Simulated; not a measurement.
# Hg8I4O4, r2SCAN: a self-consistent calculation at fixed positions

Program: an electronic-structure code (development build), plane waves with its own PAW datasets. The cell is a known structure type with other elements put in, at an estimated volume, with no exact symmetry. It was generated, and needn't be a real material.

## Input

Lengths are in Å, energies in eV and positions fractional. Keys for the starting density, mixing and convergence are left out.

```yaml
crystal:
  lattice:
    - [0.01996272, 6.79731219, 0.03357731]
    - [8.73711541, -3.37348744, -0.10776904]
    - [1.40808508, -0.02771452, -6.52558391]
  atoms:
    - { symbol: Hg, position: [0.768363, 0.817538, 0.788374] }
    - { symbol: Hg, position: [0.871094, 0.158691, 0.747311] }
    - { symbol: Hg, position: [0.245068, 0.159413, 0.218201] }
    - { symbol: Hg, position: [0.085394, 0.889737, 0.261328] }
    - { symbol: Hg, position: [0.313437, 0.488376, 0.784526] }
    - { symbol: Hg, position: [0.833124, 0.480754, 0.749163] }
    - { symbol: Hg, position: [0.625416, 0.508902, 0.165607] }
    - { symbol: Hg, position: [0.102848, 0.466848, 0.305376] }
    - { symbol: I, position: [0.503166, 0.244934, 0.634196] }
    - { symbol: I, position: [0.213065, 0.781855, 0.880143] }
    - { symbol: I, position: [0.56395, 0.768901, 0.353245] }
    - { symbol: I, position: [0.788945, 0.232964, 0.187897] }
    - { symbol: O, position: [0.678156, 0.595446, 0.824209] }
    - { symbol: O, position: [0.071461, 0.408894, 0.670961] }
    - { symbol: O, position: [0.323564, 0.378876, 0.159472] }
    - { symbol: O, position: [0.914511, 0.598876, 0.389056] }
kpoints:
  mp_grid: { grid: [3, 2, 3], shift: [0.0, 0.5, 0.0] }
magnetization:
  spin_polarized: false
scf:
  occupations: { method: methfessel_paxton, width: 0.1404 }
  lower_state_search: "off"
hamiltonian:
  pseudopotentials: { kind: paw }
  xc: r2scan
basis:
  ecutwfc: 500
```

## Result

- Free energy: -142998.1595 eV per cell, -8937.3850 eV per atom (its zero depends on the PAW datasets)
- Energy extrapolated to zero smearing: -142998.1595 eV per cell
- Valence electrons: 252
- k-points at the start of the run: 9
- Spin: not polarised

Electrons near each atom are the smooth valence density's integral over a sphere (radii in Å: Hg 1.40, I 1.40, O 0.95). The spheres may overlap, only waves up to 11 Å⁻¹ are summed, and the values aren't ionic charges.

| Atom | Electrons |
|---|---|
| Hg 1 | 18.73 |
| Hg 2 | 18.54 |
| Hg 3 | 19.05 |
| Hg 4 | 18.66 |
| Hg 5 | 18.97 |
| Hg 6 | 18.97 |
| Hg 7 | 18.68 |
| Hg 8 | 18.56 |
| I 9 | 15.16 |
| I 10 | 15.09 |
| I 11 | 15.08 |
| I 12 | 15.15 |
| O 13 | 5.84 |
| O 14 | 5.86 |
| O 15 | 5.80 |
| O 16 | 5.50 |

Long-wave Fourier components of the smooth valence density, as the integral over the cell of the density times exp(-iG·r), in electrons:

| h k l | d, Å | Re | Im |
|---|---|---|---|
| 0 1 0 | 8.531 | -43.0 | -9.59 |
| 0 0 1 | 6.510 | 8.97 | 0.19 |
| 1 0 0 | 6.331 | 17.1 | 11.2 |
| 1 -1 0 | 6.298 | 13.6 | -3.01 |
| 0 1 1 | 5.835 | -6.48 | -5.75 |
| 1 -1 -1 | 4.747 | 27.4 | 6.26 |
| 1 0 1 | 4.714 | -30.1 | -4.23 |
| 0 1 -1 | 4.699 | 3.78 | 16.2 |
| 1 0 -1 | 4.382 | 28.5 | -0.91 |
| 1 1 0 | 4.379 | 6.21 | -6.01 |
| 1 -2 0 | 4.345 | 3.70 | -22.7 |
| 1 -1 1 | 4.334 | -7.82 | -17.4 |
| 0 2 0 | 4.266 | -3.67 | 13.8 |
| 0 2 1 | 3.996 | 4.68 | -3.04 |

This state isn't known to be the ground state.
